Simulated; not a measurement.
# Ba8O7P, PBEsol: a self-consistent calculation at fixed positions

Program: an electronic-structure code (development build), plane waves with its own PAW datasets. The cell is a crystal's, with a point defect. It was generated, and needn't be a real material.

## Input

Lengths are in Å, energies in eV and positions fractional. Keys for the starting density, mixing and convergence are left out.

```yaml
crystal:
  lattice:
    - [0.0, 5.61922212, 5.61922212]
    - [5.61922212, 0.0, 5.61922212]
    - [5.61922212, 5.61922212, 0.0]
  atoms:
    - { symbol: Ba, position: [0.0, 0.0, 0.0] }
    - { symbol: Ba, position: [0.0, 0.0, 0.5] }
    - { symbol: Ba, position: [0.0, 0.5, 0.0] }
    - { symbol: Ba, position: [0.0, 0.5, 0.5] }
    - { symbol: Ba, position: [0.5, 0.0, 0.0] }
    - { symbol: Ba, position: [0.5, 0.0, 0.5] }
    - { symbol: Ba, position: [0.5, 0.5, 0.0] }
    - { symbol: Ba, position: [0.5, 0.5, 0.5] }
    - { symbol: O, position: [0.25, 0.25, 0.25] }
    - { symbol: O, position: [0.25, 0.25, 0.75] }
    - { symbol: O, position: [0.25, 0.75, 0.25] }
    - { symbol: O, position: [0.25, 0.75, 0.75] }
    - { symbol: O, position: [0.75, 0.25, 0.25] }
    - { symbol: O, position: [0.75, 0.25, 0.75] }
    - { symbol: O, position: [0.75, 0.75, 0.25] }
    - { symbol: P, position: [0.75, 0.75, 0.75], spin: 1.0 }
kpoints:
  mp_grid: { grid: [3, 3, 3], shift: [0.0, 0.0, 0.0] }
magnetization:
  spin_polarized: true
scf:
  occupations: { method: gaussian, width: 0.0298 }
hamiltonian:
  pseudopotentials: { kind: paw }
  xc: pbesol
basis:
  ecutwfc: 420
```

## Result

- Free energy: -51583.7704 eV per cell, -3223.9857 eV per atom (its zero depends on the PAW datasets)
- Energy extrapolated to zero smearing: -51583.7701 eV per cell
- Valence electrons: 127
- k-points at the start of the run: 4
- Spin: collinear
- Total spin moment of the cell: about 1.0 μB

Electrons near each atom are the smooth valence density's integral over a sphere (radii in Å: Ba 1.40, O 0.95, P 1.39). The spheres may overlap, only waves up to 11 Å⁻¹ are summed, and the values aren't ionic charges. The spin moments are the program's own, from other spheres that don't overlap.

| Atom | Electrons | Spin moment, μB |
|---|---|---|
| Ba 1 | 7.39 | 0.00 |
| Ba 2 | 7.44 | 0.02 |
| Ba 3 | 7.44 | 0.02 |
| Ba 4 | 7.44 | 0.02 |
| Ba 5 | 7.44 | 0.02 |
| Ba 6 | 7.44 | 0.02 |
| Ba 7 | 7.44 | 0.02 |
| Ba 8 | 7.39 | 0.00 |
| O 9 | 5.50 | 0.26 |
| O 10 | 5.53 | 0.01 |
| O 11 | 5.53 | 0.01 |
| O 12 | 5.53 | 0.01 |
| O 13 | 5.53 | 0.01 |
| O 14 | 5.53 | 0.01 |
| O 15 | 5.53 | 0.01 |
| P 16 | 4.80 | 0.38 |

Long-wave Fourier components of the smooth valence density, as its integral over the cell times exp(-iG·r), in electrons:

| h k l | d, Å | Re | Im |
|---|---|---|---|
| 0 0 1 | 6.489 | 0.00 | -1.58 |
| 0 1 0 | 6.489 | 0.00 | -1.58 |
| 1 0 0 | 6.489 | 0.00 | -1.58 |
| 1 1 1 | 6.489 | 0.00 | 1.58 |
| 0 1 1 | 5.619 | 1.82 | 0.00 |
| 1 0 1 | 5.619 | 1.82 | 0.00 |
| 1 1 0 | 5.619 | 1.82 | 0.00 |
| 0 1 -1 | 3.973 | -2.35 | 0.00 |
| 1 0 -1 | 3.973 | -2.35 | 0.00 |
| 1 1 2 | 3.973 | -2.35 | 0.00 |
| 1 2 1 | 3.973 | -2.35 | 0.00 |
| 1 -1 0 | 3.973 | -2.35 | 0.00 |
| 2 1 1 | 3.973 | -2.35 | 0.00 |
| 1 1 -1 | 3.389 | 0.00 | -2.51 |

This state isn't known to be the ground state.
